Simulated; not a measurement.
# Cu2N2, PBE +U: a self-consistent calculation at fixed positions

Program: an electronic-structure code (development build), plane waves with its own PAW datasets. The cell is a known structure type with other elements put in, at an estimated volume. It was generated, and needn't be a real material.

## Input

Lengths are in Å, energies in eV and positions fractional. Keys for the starting density, mixing and convergence are left out.

```yaml
crystal:
  lattice:
    - [2.03701814, 2.03701814, 0.0]
    - [-2.03701814, 2.03701814, 0.0]
    - [0.0, 0.0, 4.07403628]
  atoms:
    - { symbol: Cu, position: [0.0, 0.0, 0.0], spin: 2.0 }
    - { symbol: Cu, position: [0.5, 0.5, 0.5], spin: 2.0 }
    - { symbol: "N", position: [0.0, 0.0, 0.5] }
    - { symbol: "N", position: [0.5, 0.5, 0.0] }
kpoints:
  mp_grid: { grid: [6, 6, 5], shift: [0.0, 0.0, 0.5] }
magnetization:
  spin_polarized: true
scf:
  occupations: { method: fermi_dirac, width: 0.0637 }
hamiltonian:
  pseudopotentials: { kind: paw }
  xc: pbe
  hubbard:
    projectors: all-electron-ortho-atomic
    sites: [{ species: Cu, l: d, u_eff: 5.56 }]
basis:
  ecutwfc: 420
```

## Result

- Free energy: -14011.1037 eV per cell, -3502.7759 eV per atom (its zero depends on the PAW datasets)
- Energy extrapolated to zero smearing: -14011.0867 eV per cell
- Valence electrons: 48
- k-points at the start of the run: 30
- Spin: collinear, with every site's spin moment under 0.01 μB

Electrons near each atom are the smooth valence density's integral over a sphere (radii in Å: Cu 1.40, N 1.02). The spheres may overlap, only waves up to 11 Å⁻¹ are summed, and the values aren't ionic charges.

| Atom | Electrons |
|---|---|
| Cu 1 | 19.21 |
| Cu 2 | 19.21 |
| N 3 | 4.78 |
| N 4 | 4.78 |

Long-wave Fourier components of the smooth valence density, as its integral over the cell times exp(-iG·r), in electrons:

| h k l | d, Å | Re | Im |
|---|---|---|---|
| 0 1 1 | 2.352 | 20.3 | 0.00 |
| 0 1 -1 | 2.352 | 20.3 | 0.00 |
| 1 0 1 | 2.352 | 20.3 | 0.00 |
| 1 0 -1 | 2.352 | 20.3 | 0.00 |
| 0 0 2 | 2.037 | 27.2 | 0.00 |
| 1 1 0 | 2.037 | 27.3 | 0.00 |
| 1 -1 0 | 2.037 | 27.3 | 0.00 |
| 0 2 0 | 1.440 | 18.2 | 0.00 |
| 1 1 2 | 1.440 | 18.2 | 0.00 |
| 1 1 -2 | 1.440 | 18.2 | 0.00 |
| 1 -1 2 | 1.440 | 18.2 | 0.00 |
| 1 -1 -2 | 1.440 | 18.2 | 0.00 |
| 2 0 0 | 1.440 | 18.2 | 0.00 |
| 0 1 3 | 1.228 | 12.0 | 0.00 |

This state isn't known to be the ground state.
